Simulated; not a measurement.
# TiS, r2SCAN: a self-consistent calculation at fixed positions

Program: an electronic-structure code (development build), plane waves with its own PAW datasets. The cell is a known structure type with other elements put in, then strained and with its atoms displaced. It was generated, and needn't be a real material.

## Input

Lengths are in Å, energies in eV and positions fractional. Keys for the starting density, mixing and convergence are left out.

```yaml
crystal:
  lattice:
    - [0.002226, 2.560903, 2.550144]
    - [2.558543, 0.001421, 2.550949]
    - [2.564232, 2.567398, -0.004268]
  atoms:
    - { symbol: Ti, position: [0.999789, 0.019665, 0.997917] }
    - { symbol: S, position: [0.475735, 0.475632, 0.5024] }
kpoints:
  mp_grid: { grid: [6, 6, 6], shift: [0.5, 0.0, 0.5] }
magnetization:
  spin_polarized: false
scf:
  occupations: { method: fermi_dirac }
  lower_state_search: "off"
hamiltonian:
  pseudopotentials: { kind: paw }
  xc: r2scan
basis:
  ecutwfc: 500
```

## Result

- Free energy: -3412.8267 eV per cell, -1706.4134 eV per atom (its zero depends on the PAW datasets)
- Energy extrapolated to zero smearing: -3412.7908 eV per cell
- Valence electrons: 18
- k-points at the start of the run: 108
- Spin: not polarised

Electrons near each atom are the smooth valence density's integral over a sphere (radii in Å: Ti 1.40, S 1.32). The spheres may overlap, only waves up to 11 Å⁻¹ are summed, and the values aren't ionic charges.

| Atom | Electrons |
|---|---|
| Ti 1 | 10.87 |
| S 2 | 5.60 |

Long-wave Fourier components of the smooth valence density, as the integral over the cell of the density times exp(-iG·r), in electrons:

| h k l | d, Å | Re | Im |
|---|---|---|---|
| 0 0 1 | 2.961 | 4.60 | 0.14 |
| 1 1 1 | 2.954 | 4.68 | -1.59 |
| 0 1 0 | 2.952 | 4.58 | -1.33 |
| 1 0 0 | 2.951 | 4.63 | -0.41 |
| 1 0 1 | 2.563 | 8.23 | 0.35 |
| 0 1 1 | 2.560 | 8.18 | -0.45 |
| 1 1 0 | 2.553 | 8.06 | -0.22 |
| 1 1 2 | 1.814 | 4.65 | -0.28 |
| 0 1 -1 | 1.811 | 4.61 | -0.49 |
| 1 0 -1 | 1.809 | 4.63 | 0.03 |
| 1 -1 0 | 1.809 | 4.63 | 0.52 |
| 2 1 1 | 1.807 | 4.57 | -0.25 |
| 1 2 1 | 1.806 | 4.47 | -0.77 |
| 1 0 2 | 1.547 | 3.24 | 0.11 |

This state isn't known to be the ground state.
